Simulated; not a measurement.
# Yb2Zn2Sn2, r2SCAN: a self-consistent calculation at fixed positions

Program: an electronic-structure code (development build), plane waves with its own PAW datasets. The cell matches entry 1527807 of the Crystallography Open Database, at 1.007 times its volume per atom.

## Input

Lengths are in Å, energies in eV and positions fractional. Keys for the starting density, mixing and convergence are left out.

```yaml
crystal:
  lattice:
    - [2.330203, 4.036028, 0.0]
    - [-2.330203, 4.036028, 0.0]
    - [0.0, 0.0, 7.494342]
  atoms:
    - { symbol: Yb, position: [0.0, 0.0, 0.25] }
    - { symbol: Yb, position: [0.0, 0.0, 0.75] }
    - { symbol: Zn, position: [0.3333, 0.3334, 0.0619] }
    - { symbol: Zn, position: [0.6666, 0.6667, 0.5619] }
    - { symbol: Sn, position: [0.3333, 0.3334, 0.4778] }
    - { symbol: Sn, position: [0.6666, 0.6667, 0.9778] }
kpoints:
  mp_grid: { grid: [5, 5, 3], shift: [0.0, 0.0, 0.5] }
magnetization:
  spin_polarized: false
scf:
  occupations: { method: fermi_dirac }
  lower_state_search: standard
hamiltonian:
  pseudopotentials: { kind: paw }
  xc: r2scan
basis:
  ecutwfc: 500
```

## Result

- Free energy: -46344.0108 eV per cell, -7724.0018 eV per atom (its zero depends on the PAW datasets)
- Energy extrapolated to zero smearing: -46343.9398 eV per cell
- Valence electrons: 100
- k-points at the start of the run: 24
- Spin: not polarised

Electrons near each atom are the smooth valence density's integral over a sphere (radii in Å: Yb 1.40, Zn 1.40, Sn 1.40). The spheres may overlap, only waves up to 11 Å⁻¹ are summed, and the values aren't ionic charges.

| Atom | Electrons |
|---|---|
| Yb 1 | 22.03 |
| Yb 2 | 22.03 |
| Zn 3 | 11.25 |
| Zn 4 | 11.25 |
| Sn 5 | 12.34 |
| Sn 6 | 12.34 |

Long-wave Fourier components of the smooth valence density, as its integral over the cell times exp(-iG·r), in electrons:

| h k l | d, Å | Re | Im |
|---|---|---|---|
| 0 1 0 | 4.036 | 18.1 | 0.01 |
| 1 0 0 | 4.036 | 18.1 | -0.01 |
| 1 1 0 | 4.036 | 18.1 | 0.00 |
| 0 0 2 | 3.747 | -4.77 | -7.93 |
| 0 1 1 | 3.554 | -8.35 | 1.31 |
| 0 1 -1 | 3.554 | 8.35 | 1.31 |
| 1 0 1 | 3.554 | -8.35 | 1.31 |
| 1 0 -1 | 3.554 | 8.35 | 1.31 |
| 1 1 1 | 3.554 | 8.35 | -1.31 |
| 1 1 -1 | 3.554 | -8.35 | -1.31 |
| 0 1 2 | 2.746 | -44.0 | 3.55 |
| 0 1 -2 | 2.746 | -44.0 | -3.54 |
| 1 0 2 | 2.746 | -44.0 | 3.54 |
| 1 0 -2 | 2.746 | -44.0 | -3.55 |

This state isn't known to be the ground state.
